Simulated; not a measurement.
# Ni4H4Sm4Ce4, PBE: a self-consistent calculation at fixed positions

Program: an electronic-structure code (development build), plane waves with its own PAW datasets. The cell is a known structure type with other elements put in, then strained and with its atoms displaced. It was generated, and needn't be a real material.

## Input

Lengths are in Å, energies in eV and positions fractional. Keys for the starting density, mixing and convergence are left out.

```yaml
crystal:
  lattice:
    - [7.351116, -0.022072, -0.003324]
    - [-0.025756, 8.600569, 0.01095]
    - [-0.00202, 0.005702, 4.481224]
  atoms:
    - { symbol: Ni, position: [0.773408, 0.899911, 0.203326] }
    - { symbol: Ni, position: [0.220902, 0.078665, 0.701952] }
    - { symbol: Ni, position: [0.71567, 0.414359, 0.777594] }
    - { symbol: Ni, position: [0.268395, 0.615737, 0.251106] }
    - { symbol: H, position: [0.442238, 0.08422, 0.768417] }
    - { symbol: H, position: [0.548187, 0.941531, 0.256416] }
    - { symbol: H, position: [0.067337, 0.579714, 0.262601] }
    - { symbol: H, position: [0.939484, 0.431429, 0.762775] }
    - { symbol: Sm, position: [0.68765, 0.58196, 0.292336] }
    - { symbol: Sm, position: [0.347741, 0.411107, 0.759644] }
    - { symbol: Sm, position: [0.838921, 0.067315, 0.760917] }
    - { symbol: Sm, position: [0.191656, 0.911259, 0.249959] }
    - { symbol: Ce, position: [0.013014, 0.313338, 0.250169] }
    - { symbol: Ce, position: [0.955724, 0.698781, 0.682653] }
    - { symbol: Ce, position: [0.498242, 0.778989, 0.673401] }
    - { symbol: Ce, position: [0.520773, 0.188511, 0.216407] }
kpoints:
  mp_grid: { grid: [3, 2, 4], shift: [0.0, 0.0, 0.0] }
magnetization:
  spin_polarized: false
scf:
  occupations: { method: fermi_dirac }
  lower_state_search: "off"
hamiltonian:
  pseudopotentials: { kind: paw }
  xc: pbe
basis:
  ecutwfc: 420
```

## Result

- Free energy: -82688.5133 eV per cell, -5168.0321 eV per atom (its zero depends on the PAW datasets)
- Energy extrapolated to zero smearing: -82686.8869 eV per cell
- Valence electrons: 188
- k-points at the start of the run: 14
- Spin: not polarised

Electrons near each atom are the smooth valence density's integral over a sphere (radii in Å: Ni 1.38, H 0.66, Sm 1.40, Ce 1.40). The spheres may overlap, only waves up to 11 Å⁻¹ are summed, and the values aren't ionic charges.

| Atom | Electrons |
|---|---|
| Ni 1 | 17.78 |
| Ni 2 | 17.75 |
| Ni 3 | 17.80 |
| Ni 4 | 17.84 |
| H 5 | 0.66 |
| H 6 | 0.69 |
| H 7 | 0.72 |
| H 8 | 0.67 |
| Sm 9 | 14.11 |
| Sm 10 | 13.87 |
| Sm 11 | 13.94 |
| Sm 12 | 13.98 |
| Ce 13 | 9.40 |
| Ce 14 | 9.52 |
| Ce 15 | 9.51 |
| Ce 16 | 9.47 |

Long-wave Fourier components of the smooth valence density, as its integral over the cell times exp(-iG·r), in electrons:

| h k l | d, Å | Re | Im |
|---|---|---|---|
| 0 1 0 | 8.600 | 0.51 | 6.65 |
| 1 0 0 | 7.351 | -1.40 | 3.21 |
| 1 -1 0 | 5.605 | 16.7 | -5.75 |
| 1 1 0 | 5.572 | 15.6 | -3.28 |
| 0 0 1 | 4.481 | -4.20 | -1.31 |
| 0 2 0 | 4.300 | 25.2 | 0.23 |
| 0 1 1 | 3.978 | 33.0 | -6.76 |
| 0 1 -1 | 3.970 | -31.0 | -5.27 |
| 1 0 -1 | 3.828 | 2.58 | 9.83 |
| 1 0 1 | 3.825 | -3.80 | 6.81 |
| 1 -2 0 | 3.721 | 23.7 | 3.99 |
| 1 2 0 | 3.702 | -19.3 | 1.95 |
| 2 0 0 | 3.675 | -53.5 | 1.78 |
| 1 -1 -1 | 3.504 | -20.9 | -6.08 |

This state isn't known to be the ground state.
